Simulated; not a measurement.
# ReMg2, a composed functional: a self-consistent calculation at fixed positions

Program: an electronic-structure code (development build), plane waves with its own PAW datasets. The cell is a known structure type with other elements put in, at an estimated volume. It was generated, and needn't be a real material.

## Input

Lengths are in Å, energies in eV and positions fractional. Keys for the starting density, mixing and convergence are left out.

```yaml
crystal:
  lattice:
    - [0.0, 3.089863, 3.089863]
    - [3.089863, 0.0, 3.089863]
    - [3.089863, 3.089863, 0.0]
  atoms:
    - { symbol: Re, position: [0.0, 0.0, 0.0] }
    - { symbol: Mg, position: [0.25, 0.25, 0.25] }
    - { symbol: Mg, position: [0.75, 0.75, 0.75] }
kpoints:
  mp_grid: { grid: [5, 5, 5], shift: [0.0, 0.0, 0.0] }
magnetization:
  spin_polarized: false
scf:
  occupations: { method: cold, width: 0.0586 }
  lower_state_search: "off"
hamiltonian:
  pseudopotentials: { kind: paw }
  xc: { exchange: { rpbe: 0.1, slater: 0.9 }, correlation: pbe }
basis:
  ecutwfc: 420
```

## Result

- Free energy: -14337.9819 eV per cell, -4779.3273 eV per atom (its zero depends on the PAW datasets)
- Energy extrapolated to zero smearing: -14337.9825 eV per cell
- Valence electrons: 35
- k-points at the start of the run: 10
- Spin: not polarised

Electrons near each atom are the smooth valence density's integral over a sphere (radii in Å: Re 1.40, Mg 1.40). The spheres may overlap, only waves up to 11 Å⁻¹ are summed, and the values aren't ionic charges.

| Atom | Electrons |
|---|---|
| Re 1 | 13.56 |
| Mg 2 | 9.32 |
| Mg 3 | 9.32 |

Long-wave Fourier components of the smooth valence density, as its integral over the cell times exp(-iG·r), in electrons:

| h k l | d, Å | Re | Im |
|---|---|---|---|
| 0 0 1 | 3.568 | 9.63 | 0.00 |
| 0 1 0 | 3.568 | 9.63 | 0.00 |
| 1 0 0 | 3.568 | 9.63 | 0.00 |
| 1 1 1 | 3.568 | 9.63 | 0.00 |
| 0 1 1 | 3.090 | -5.88 | 0.00 |
| 1 0 1 | 3.090 | -5.88 | 0.00 |
| 1 1 0 | 3.090 | -5.88 | 0.00 |
| 0 1 -1 | 2.185 | 17.5 | 0.00 |
| 1 0 -1 | 2.185 | 17.5 | 0.00 |
| 1 1 2 | 2.185 | 17.5 | 0.00 |
| 1 2 1 | 2.185 | 17.5 | 0.00 |
| 1 -1 0 | 2.185 | 17.5 | 0.00 |
| 2 1 1 | 2.185 | 17.5 | 0.00 |
| 0 2 1 | 1.863 | 3.94 | 0.00 |

This state isn't known to be the ground state.
